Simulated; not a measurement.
# Bi4Ag4Eu4, PBE: a self-consistent calculation at fixed positions

Program: an electronic-structure code (development build), plane waves with its own PAW datasets. The cell matches entry 7209318 of the Crystallography Open Database, at 0.974 times its volume per atom.

## Input

Lengths are in Å, energies in eV and positions fractional. Keys for the starting density, mixing and convergence are left out.

```yaml
crystal:
  lattice:
    - [4.83439931, 0.0, 0.0]
    - [-4.83439931, 8.37343337, 0.0]
    - [0.0, 0.0, 8.06790567]
  atoms:
    - { symbol: Bi, position: [0.3333, 0.33335, 0.25] }
    - { symbol: Bi, position: [0.3333, 0.83335, 0.25] }
    - { symbol: Bi, position: [0.6666, 0.16665, 0.75] }
    - { symbol: Bi, position: [0.6666, 0.66665, 0.75] }
    - { symbol: Ag, position: [0.3333, 0.33335, 0.75] }
    - { symbol: Ag, position: [0.3333, 0.83335, 0.75] }
    - { symbol: Ag, position: [0.6666, 0.16665, 0.25] }
    - { symbol: Ag, position: [0.6666, 0.66665, 0.25] }
    - { symbol: Eu, position: [0.0, 0.0, 0.0], spin: 7.0 }
    - { symbol: Eu, position: [0.0, 0.5, 0.0], spin: 7.0 }
    - { symbol: Eu, position: [0.0, 0.0, 0.5], spin: 7.0 }
    - { symbol: Eu, position: [0.0, 0.5, 0.5], spin: 7.0 }
kpoints:
  mp_grid: { grid: [4, 2, 3], shift: [0.0, 0.0, 0.5] }
magnetization:
  spin_polarized: true
scf:
  occupations: { method: fermi_dirac }
hamiltonian:
  pseudopotentials: { kind: paw }
  xc: pbe
basis:
  ecutwfc: 420
```

## Result

- Free energy: -115021.2251 eV per cell, -9585.1021 eV per atom (its zero depends on the PAW datasets)
- Energy extrapolated to zero smearing: -115021.0740 eV per cell
- Valence electrons: 204
- k-points at the start of the run: 14 (the crystal's symmetry wasn't imposed)
- Spin: collinear

Electrons near each atom are the smooth valence density's integral over a sphere (radii in Å: Bi 1.40, Ag 1.40, Eu 1.40). The spheres may overlap, only waves up to 11 Å⁻¹ are summed, and the values aren't ionic charges. The spin moments are the program's own, from other spheres that don't overlap.

| Atom | Electrons | Spin moment, μB |
|---|---|---|
| Bi 1 | 13.02 | -0.03 |
| Bi 2 | 13.02 | -0.03 |
| Bi 3 | 13.02 | -0.03 |
| Bi 4 | 13.02 | -0.03 |
| Ag 5 | 18.13 | 0.01 |
| Ag 6 | 18.13 | 0.01 |
| Ag 7 | 18.13 | 0.01 |
| Ag 8 | 18.13 | 0.01 |
| Eu 9 | 14.78 | 6.85 |
| Eu 10 | 14.78 | 6.85 |
| Eu 11 | 14.78 | 6.85 |
| Eu 12 | 14.78 | 6.85 |

Long-wave Fourier components of the smooth valence density, as its integral over the cell times exp(-iG·r), in electrons:

| h k l | d, Å | Re | Im |
|---|---|---|---|
| 0 2 0 | 4.187 | -2.60 | 0.00 |
| 1 0 0 | 4.187 | -2.63 | -0.02 |
| 1 -2 0 | 4.187 | -2.63 | -0.02 |
| 0 0 2 | 4.034 | -52.9 | 0.00 |
| 0 2 1 | 3.716 | -16.3 | 0.00 |
| 0 2 -1 | 3.716 | 16.3 | 0.00 |
| 1 0 1 | 3.716 | 16.3 | 0.01 |
| 1 0 -1 | 3.716 | -16.3 | -0.01 |
| 1 -2 1 | 3.716 | -16.3 | -0.01 |
| 1 -2 -1 | 3.716 | 16.3 | 0.01 |
| 0 2 2 | 2.905 | 77.5 | 0.00 |
| 0 2 -2 | 2.905 | 77.5 | 0.00 |
| 1 0 2 | 2.905 | 77.5 | 0.01 |
| 1 0 -2 | 2.905 | 77.5 | 0.01 |

This state isn't known to be the ground state.
